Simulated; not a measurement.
# SrHg2O6, r2SCAN: a self-consistent calculation at fixed positions

Program: an electronic-structure code (development build), plane waves with its own PAW datasets. The cell is a known structure type with other elements put in, then strained and with its atoms displaced. It was generated, and needn't be a real material.

## Input

Lengths are in Å, energies in eV and positions fractional. Keys for the starting density, mixing and convergence are left out.

```yaml
crystal:
  lattice:
    - [2.607139, 4.687315, 0.124107]
    - [-2.673855, 4.725834, 0.124519]
    - [-0.00042, 0.14609, 5.24822]
  atoms:
    - { symbol: Sr, position: [0.027623, 0.974798, 0.999607] }
    - { symbol: Hg, position: [0.327637, 0.311196, 0.494805] }
    - { symbol: Hg, position: [0.64297, 0.669545, 0.507184] }
    - { symbol: O, position: [0.372208, 0.635766, 0.312711] }
    - { symbol: O, position: [0.984865, 0.366174, 0.314003] }
    - { symbol: O, position: [0.626828, 0.981751, 0.289639] }
    - { symbol: O, position: [0.019935, 0.598492, 0.670557] }
    - { symbol: O, position: [0.637547, 0.383318, 0.737306] }
    - { symbol: O, position: [0.393003, 0.006938, 0.687731] }
kpoints:
  mp_grid: { grid: [4, 4, 4], shift: [0.0, 0.0, 0.5] }
magnetization:
  spin_polarized: false
scf:
  occupations: { method: fermi_dirac }
  lower_state_search: "off"
hamiltonian:
  pseudopotentials: { kind: paw }
  xc: r2scan
basis:
  ecutwfc: 500
```

## Result

- Free energy: -34606.4376 eV per cell, -3845.1597 eV per atom (its zero depends on the PAW datasets)
- Energy extrapolated to zero smearing: -34606.3656 eV per cell
- Valence electrons: 86
- k-points at the start of the run: 32
- Spin: not polarised

Electrons near each atom are the smooth valence density's integral over a sphere (radii in Å: Sr 1.40, Hg 1.40, O 0.95). The spheres may overlap, only waves up to 11 Å⁻¹ are summed, and the values aren't ionic charges.

| Atom | Electrons |
|---|---|
| Sr 1 | 8.00 |
| Hg 2 | 19.87 |
| Hg 3 | 19.76 |
| O 4 | 5.70 |
| O 5 | 5.68 |
| O 6 | 5.69 |
| O 7 | 5.74 |
| O 8 | 5.61 |
| O 9 | 5.92 |

Long-wave Fourier components of the smooth valence density, as its integral over the cell times exp(-iG·r), in electrons:

| h k l | d, Å | Re | Im |
|---|---|---|---|
| 0 0 1 | 5.242 | -36.6 | 0.14 |
| 1 1 0 | 4.701 | -14.4 | -4.07 |
| 0 1 0 | 4.633 | -11.7 | 0.12 |
| 1 0 0 | 4.576 | -15.0 | -2.18 |
| 1 1 1 | 3.598 | 23.3 | 2.38 |
| 0 1 1 | 3.518 | 19.4 | -0.96 |
| 1 0 1 | 3.494 | 19.2 | 1.27 |
| 0 1 -1 | 3.427 | 17.8 | 1.91 |
| 1 1 -1 | 3.409 | 21.6 | 2.44 |
| 1 0 -1 | 3.403 | 20.1 | 2.57 |
| 1 2 0 | 2.712 | 12.9 | 6.18 |
| 2 1 0 | 2.678 | 16.9 | 4.69 |
| 1 -1 0 | 2.640 | 12.8 | 0.72 |
| 0 0 2 | 2.621 | 7.35 | 0.57 |

This state isn't known to be the ground state.
